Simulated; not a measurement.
# Cu2SN2, HSE06: a self-consistent calculation at fixed positions

Program: an electronic-structure code (development build), plane waves with its own PAW datasets. The cell is a known structure type with other elements put in, at an estimated volume. It was generated, and needn't be a real material.

## Input

Lengths are in Å, energies in eV and positions fractional. Keys for the starting density, mixing and convergence are left out.

```yaml
crystal:
  lattice:
    - [1.744583, 3.021704, 0.0]
    - [-1.744583, 3.021704, 0.0]
    - [0.0, 0.0, 6.205971]
  atoms:
    - { symbol: Cu, position: [0.6667, 0.6666, 0.2793], spin: 1.0 }
    - { symbol: Cu, position: [0.3333, 0.3334, 0.7207], spin: 1.0 }
    - { symbol: S, position: [0.0, 0.0, 0.0] }
    - { symbol: "N", position: [0.6667, 0.6666, 0.6287] }
    - { symbol: "N", position: [0.3333, 0.3334, 0.3713] }
kpoints:
  mp_grid: { grid: [6, 6, 3], shift: [0, 0, 0] }
magnetization:
  spin_polarized: true
scf:
  occupations: { method: cold, width: 0.0954 }
hamiltonian:
  pseudopotentials: { kind: paw }
  xc: hse06
basis:
  ecutwfc: 420
```

## Result

- Free energy: -14910.6544 eV per cell, -2982.1309 eV per atom (its zero depends on the PAW datasets)
- Energy extrapolated to zero smearing: -14910.6546 eV per cell
- Valence electrons: 54
- k-points at the start of the run: 34
- Spin: collinear
- Total spin moment of the cell: about 0.0 μB

Electrons near each atom are the smooth valence density's integral over a sphere (radii in Å: Cu 1.40, S 1.32, N 1.02). The spheres may overlap, only waves up to 11 Å⁻¹ are summed, and the values aren't ionic charges. The spin moments are the program's own, from other spheres that don't overlap.

| Atom | Electrons | Spin moment, μB |
|---|---|---|
| Cu 1 | 18.58 | 0.35 |
| Cu 2 | 18.58 | -0.35 |
| S 3 | 5.11 | 0.00 |
| N 4 | 4.45 | -1.11 |
| N 5 | 4.45 | 1.11 |

Long-wave Fourier components of the smooth valence density, as its integral over the cell times exp(-iG·r), in electrons:

| h k l | d, Å | Re | Im |
|---|---|---|---|
| 0 0 1 | 6.206 | -7.73 | 0.00 |
| 0 0 2 | 3.103 | -25.0 | 0.00 |
| 0 1 0 | 3.022 | -15.3 | 0.00 |
| 1 1 0 | 3.022 | -15.3 | 0.00 |
| 1 0 0 | 3.022 | -15.3 | 0.00 |
| 0 1 1 | 2.717 | 26.5 | 0.00 |
| 0 1 -1 | 2.717 | -13.1 | 0.00 |
| 1 1 1 | 2.717 | -13.1 | 0.00 |
| 1 1 -1 | 2.717 | 26.5 | 0.00 |
| 1 0 1 | 2.717 | 26.5 | 0.00 |
| 1 0 -1 | 2.717 | -13.1 | 0.00 |
| 0 1 2 | 2.165 | 8.76 | 0.00 |
| 0 1 -2 | 2.165 | 16.2 | 0.00 |
| 1 1 2 | 2.165 | 16.2 | 0.00 |

This state isn't known to be the ground state.
